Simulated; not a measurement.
# NaF, r2SCAN: a self-consistent calculation at fixed positions

Program: an electronic-structure code (development build), plane waves with its own PAW datasets. The cell is a known structure type with other elements put in, then strained and with its atoms displaced. It was generated, and needn't be a real material.

## Input

Lengths are in Å, energies in eV and positions fractional. Keys for the starting density, mixing and convergence are left out.

```yaml
crystal:
  lattice:
    - [-0.05056, 2.605682, 2.833897]
    - [2.619733, 0.011471, 2.771867]
    - [2.481146, 2.405063, 0.150058]
  atoms:
    - { symbol: Na, position: [0.90182, 0.972105, 0.112997] }
    - { symbol: F, position: [0.47343, 0.517675, 0.47555] }
kpoints:
  mp_grid: { grid: [6, 6, 6], shift: [0.0, 0.5, 0.0] }
magnetization:
  spin_polarized: false
scf:
  occupations: { method: fermi_dirac }
  lower_state_search: "off"
hamiltonian:
  pseudopotentials: { kind: paw }
  xc: r2scan
basis:
  ecutwfc: 500
```

## Result

- Free energy: -2300.9360 eV per cell, -1150.4680 eV per atom (its zero depends on the PAW datasets)
- Energy extrapolated to zero smearing: -2300.9360 eV per cell
- Valence electrons: 16
- k-points at the start of the run: 108
- Spin: not polarised

Electrons near each atom are the smooth valence density's integral over a sphere (radii in Å: Na 1.40, F 0.96). The spheres may overlap, only waves up to 11 Å⁻¹ are summed, and the values aren't ionic charges.

| Atom | Electrons |
|---|---|
| Na 1 | 8.19 |
| F 2 | 6.69 |

Long-wave Fourier components of the smooth valence density, as its integral over the cell times exp(-iG·r), in electrons:

| h k l | d, Å | Re | Im |
|---|---|---|---|
| 1 0 0 | 3.121 | -0.14 | 2.97 |
| 1 1 1 | 3.026 | 1.16 | -0.62 |
| 0 1 0 | 3.022 | 0.99 | 1.79 |
| 0 0 1 | 2.807 | -0.38 | -5.08 |
| 1 1 0 | 2.720 | 9.76 | 4.86 |
| 0 1 1 | 2.569 | 10.4 | -2.96 |
| 1 0 1 | 2.488 | 10.8 | 0.98 |
| 2 1 1 | 1.917 | 7.47 | 4.72 |
| 1 2 1 | 1.904 | 8.70 | 1.68 |
| 1 -1 0 | 1.860 | 8.05 | 3.15 |
| 1 0 -1 | 1.833 | 4.76 | 4.88 |
| 0 1 -1 | 1.764 | 6.31 | 2.84 |
| 1 1 2 | 1.723 | 6.85 | -1.60 |
| 2 2 1 | 1.662 | -0.07 | 2.66 |

This state isn't known to be the ground state.
